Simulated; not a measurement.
# Zn6Ge3La2, revPBE: a self-consistent calculation at fixed positions

Program: an electronic-structure code (development build), plane waves with its own PAW datasets. The cell is strained, with displaced atoms. It was generated, and needn't be a real material.

## Input

Lengths are in Å, energies in eV and positions fractional. Keys for the starting density, mixing and convergence are left out.

```yaml
crystal:
  lattice:
    - [7.746145, -0.003796, -0.090422]
    - [-3.87636, 6.696338, 0.051556]
    - [-0.048674, 0.003944, 4.204119]
  atoms:
    - { symbol: Zn, position: [0.2369, 0.960581, 0.983964] }
    - { symbol: Zn, position: [0.818183, 0.810949, 0.956708] }
    - { symbol: Zn, position: [0.980138, 0.198886, 0.097057] }
    - { symbol: Ge, position: [0.362408, 0.974801, 0.49594] }
    - { symbol: Ge, position: [0.626871, 0.561266, 0.49685] }
    - { symbol: Ge, position: [0.998313, 0.349123, 0.46499] }
    - { symbol: La, position: [0.35007, 0.640049, 0.963197] }
    - { symbol: La, position: [0.670613, 0.288677, 0.031404] }
    - { symbol: Zn, position: [0.707673, 0.019889, 0.492788] }
    - { symbol: Zn, position: [0.271714, 0.256427, 0.500415] }
    - { symbol: Zn, position: [0.986054, 0.738896, 0.508663] }
kpoints:
  mp_grid: { grid: [3, 3, 4], shift: [0.5, 0.0, 0.5] }
magnetization:
  spin_polarized: false
scf:
  occupations: { method: fermi_dirac }
  lower_state_search: "off"
hamiltonian:
  pseudopotentials: { kind: paw }
  xc: revpbe
basis:
  ecutwfc: 420
```

## Result

- Free energy: -45348.7717 eV per cell, -4122.6156 eV per atom (its zero depends on the PAW datasets)
- Energy extrapolated to zero smearing: -45348.7277 eV per cell
- Valence electrons: 136
- k-points at the start of the run: 18
- Spin: not polarised

Electrons near each atom are the smooth valence density's integral over a sphere (radii in Å: Zn 1.40, Ge 1.40, La 1.40). The spheres may overlap, only waves up to 11 Å⁻¹ are summed, and the values aren't ionic charges.

| Atom | Electrons |
|---|---|
| Zn 1 | 11.53 |
| Zn 2 | 11.27 |
| Zn 3 | 11.97 |
| Ge 4 | 13.35 |
| Ge 5 | 13.05 |
| Ge 6 | 13.65 |
| La 7 | 8.21 |
| La 8 | 8.32 |
| Zn 9 | 11.40 |
| Zn 10 | 11.29 |
| Zn 11 | 11.30 |

Long-wave Fourier components of the smooth valence density, as its integral over the cell times exp(-iG·r), in electrons:

| h k l | d, Å | Re | Im |
|---|---|---|---|
| 1 -1 0 | 6.707 | 4.14 | -3.02 |
| 1 0 0 | 6.701 | 9.21 | 1.31 |
| 0 1 0 | 6.694 | 13.6 | -4.26 |
| 0 0 1 | 4.203 | -23.7 | -4.69 |
| 2 -1 0 | 3.872 | -13.0 | 20.4 |
| 1 -2 0 | 3.868 | -36.4 | -16.3 |
| 1 1 0 | 3.865 | -8.16 | -17.0 |
| 1 -1 -1 | 3.596 | -4.34 | 0.37 |
| 1 0 -1 | 3.592 | 3.41 | 5.86 |
| 0 1 1 | 3.563 | -4.23 | 6.68 |
| 0 1 -1 | 3.557 | 19.3 | 5.70 |
| 1 0 1 | 3.530 | 6.59 | -5.62 |
| 1 -1 1 | 3.528 | 9.44 | 7.04 |
| 2 -2 0 | 3.353 | -12.4 | -7.60 |

This state isn't known to be the ground state.
